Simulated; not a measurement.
# La2Pd2K2O6, PBE: a self-consistent calculation at fixed positions

Program: an electronic-structure code (development build), plane waves with its own PAW datasets. The cell is a slab in vacuum. It was generated, and needn't be a real material.

## Input

Lengths are in Å, energies in eV and positions fractional. Keys for the starting density, mixing and convergence are left out.

```yaml
crystal:
  lattice:
    - [4.214292, 0.0, 0.0]
    - [-2.277158, 6.334918, 0.0]
    - [0.0, 0.0, 23.93696249]
  atoms:
    - { symbol: La, position: [0.895855, 0.586822, 0.62535553] }
    - { symbol: La, position: [0.342541, 0.721503, 0.37464447] }
    - { symbol: Pd, position: [0.031942, 0.096205, 0.42065023] }
    - { symbol: Pd, position: [0.219431, 0.256458, 0.58167248] }
    - { symbol: K, position: [0.50334, 0.91172, 0.52093549] }
    - { symbol: K, position: [0.741546, 0.435679, 0.4831935] }
    - { symbol: O, position: [0.097017, 0.96382, 0.61080336] }
    - { symbol: O, position: [0.188635, 0.381716, 0.39552152] }
    - { symbol: O, position: [0.697094, 0.268918, 0.59131314] }
    - { symbol: O, position: [0.55324, 0.063576, 0.41543947] }
    - { symbol: O, position: [0.357741, 0.537761, 0.56310157] }
    - { symbol: O, position: [0.957753, 0.802799, 0.43428725] }
kpoints:
  mp_grid: { grid: [5, 3, 1], shift: [0.0, 0.5, 0.0] }
magnetization:
  spin_polarized: false
scf:
  occupations: { method: fermi_dirac }
hamiltonian:
  pseudopotentials: { kind: paw }
  xc: pbe
basis:
  ecutwfc: 420
efield:
  axis: 3
  dipole_correction: true
```

## Result

- Free energy: -32928.2127 eV per cell, -2744.0177 eV per atom (its zero depends on the PAW datasets)
- Energy extrapolated to zero smearing: -32928.1668 eV per cell
- Valence electrons: 112
- k-points at the start of the run: 8
- Spin: not polarised

Electrons near each atom are the smooth valence density's integral over a sphere (radii in Å: La 1.40, Pd 1.40, K 1.40, O 0.95). The spheres may overlap, only waves up to 11 Å⁻¹ are summed, and the values aren't ionic charges.

| Atom | Electrons |
|---|---|
| La 1 | 8.33 |
| La 2 | 8.34 |
| Pd 3 | 17.75 |
| Pd 4 | 17.80 |
| K 5 | 7.89 |
| K 6 | 7.90 |
| O 7 | 5.56 |
| O 8 | 5.65 |
| O 9 | 5.66 |
| O 10 | 5.62 |
| O 11 | 5.69 |
| O 12 | 5.65 |

Long-wave Fourier components of the smooth valence density, as its integral over the cell times exp(-iG·r), in electrons:

| h k l | d, Å | Re | Im |
|---|---|---|---|
| 0 0 1 | 23.937 | -94.8 | 0.78 |
| 0 0 2 | 11.969 | 51.4 | -0.91 |
| 0 0 3 | 7.979 | -1.65 | 0.14 |
| 0 1 0 | 6.335 | 6.02 | -15.7 |
| 0 1 1 | 6.124 | -0.45 | 6.37 |
| 0 1 -1 | 6.124 | -11.7 | 23.3 |
| 0 0 4 | 5.984 | -35.0 | 1.14 |
| 0 1 2 | 5.599 | -3.51 | 2.96 |
| 0 1 -2 | 5.599 | 14.5 | -25.7 |
| 0 1 3 | 4.961 | 6.23 | -12.2 |
| 0 1 -3 | 4.961 | -11.9 | 19.9 |
| 0 0 5 | 4.787 | 48.7 | -2.13 |
| 0 1 4 | 4.350 | -8.56 | 21.0 |
| 0 1 -4 | 4.350 | 4.03 | -6.88 |

This state isn't known to be the ground state.
